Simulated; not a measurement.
# Ge4Ba4Pt3, a composed functional: a self-consistent calculation at fixed positions

Program: an electronic-structure code (development build), plane waves with its own PAW datasets. The cell is a crystal's, with a point defect. It was generated, and needn't be a real material.

## Input

Lengths are in Å, energies in eV and positions fractional. Keys for the starting density, mixing and convergence are left out.

```yaml
crystal:
  lattice:
    - [6.655161, 0.00269, 0.0087]
    - [0.00269, 6.659905, -0.004606]
    - [0.0087, -0.004606, 6.650284]
  atoms:
    - { symbol: Ge, position: [0.841838, 0.84361, 0.844959] }
    - { symbol: Ge, position: [0.662822, 0.151679, 0.34418] }
    - { symbol: Ge, position: [0.342766, 0.658615, 0.165359] }
    - { symbol: Ge, position: [0.156855, 0.343166, 0.652562] }
    - { symbol: Ba, position: [0.135332, 0.140015, 0.143719] }
    - { symbol: Ba, position: [0.357195, 0.85635, 0.642807] }
    - { symbol: Ba, position: [0.636563, 0.365687, 0.857526] }
    - { symbol: Ba, position: [0.869685, 0.635021, 0.366809] }
    - { symbol: Pt, position: [0.409048, 0.408713, 0.413087] }
    - { symbol: Pt, position: [0.906839, 0.083794, 0.591901] }
    - { symbol: Pt, position: [0.591207, 0.908262, 0.075313] }
kpoints:
  mp_grid: { grid: [3, 3, 3], shift: [0.5, 0.5, 0.0] }
magnetization:
  spin_polarized: false
scf:
  occupations: { method: fermi_dirac }
  lower_state_search: "off"
hamiltonian:
  pseudopotentials: { kind: paw }
  xc: { exchange: r2scan, correlation: pbesol }
basis:
  ecutwfc: 500
```

## Result

- Free energy: -78791.6760 eV per cell, -7162.8796 eV per atom (its zero depends on the PAW datasets)
- Energy extrapolated to zero smearing: -78791.6173 eV per cell
- Valence electrons: 150
- k-points at the start of the run: 14
- Spin: not polarised

Electrons near each atom are the smooth valence density's integral over a sphere (radii in Å: Ge 1.40, Ba 1.40, Pt 1.40). The spheres may overlap, only waves up to 11 Å⁻¹ are summed, and the values aren't ionic charges.

| Atom | Electrons |
|---|---|
| Ge 1 | 13.28 |
| Ge 2 | 13.30 |
| Ge 3 | 13.15 |
| Ge 4 | 13.18 |
| Ba 5 | 7.38 |
| Ba 6 | 7.36 |
| Ba 7 | 7.39 |
| Ba 8 | 7.39 |
| Pt 9 | 17.23 |
| Pt 10 | 17.24 |
| Pt 11 | 17.23 |

Long-wave Fourier components of the smooth valence density, as its integral over the cell times exp(-iG·r), in electrons:

| h k l | d, Å | Re | Im |
|---|---|---|---|
| 0 1 0 | 6.660 | 13.9 | -7.60 |
| 1 0 0 | 6.655 | -12.9 | 8.84 |
| 0 0 1 | 6.650 | -14.2 | -7.22 |
| 1 0 1 | 4.710 | -16.4 | 35.4 |
| 1 1 0 | 4.710 | 6.41 | 24.0 |
| 0 1 -1 | 4.709 | 7.84 | 22.6 |
| 1 -1 0 | 4.706 | 14.8 | 37.2 |
| 0 1 1 | 4.703 | 14.9 | 37.2 |
| 1 0 -1 | 4.698 | -5.70 | -20.2 |
| 1 -1 1 | 3.846 | -7.75 | 15.7 |
| 1 1 1 | 3.845 | -9.34 | -17.4 |
| 1 1 -1 | 3.842 | -20.9 | -4.54 |
| 1 -1 -1 | 3.836 | -8.15 | -15.6 |
| 0 2 0 | 3.330 | -2.59 | 11.1 |

This state isn't known to be the ground state.
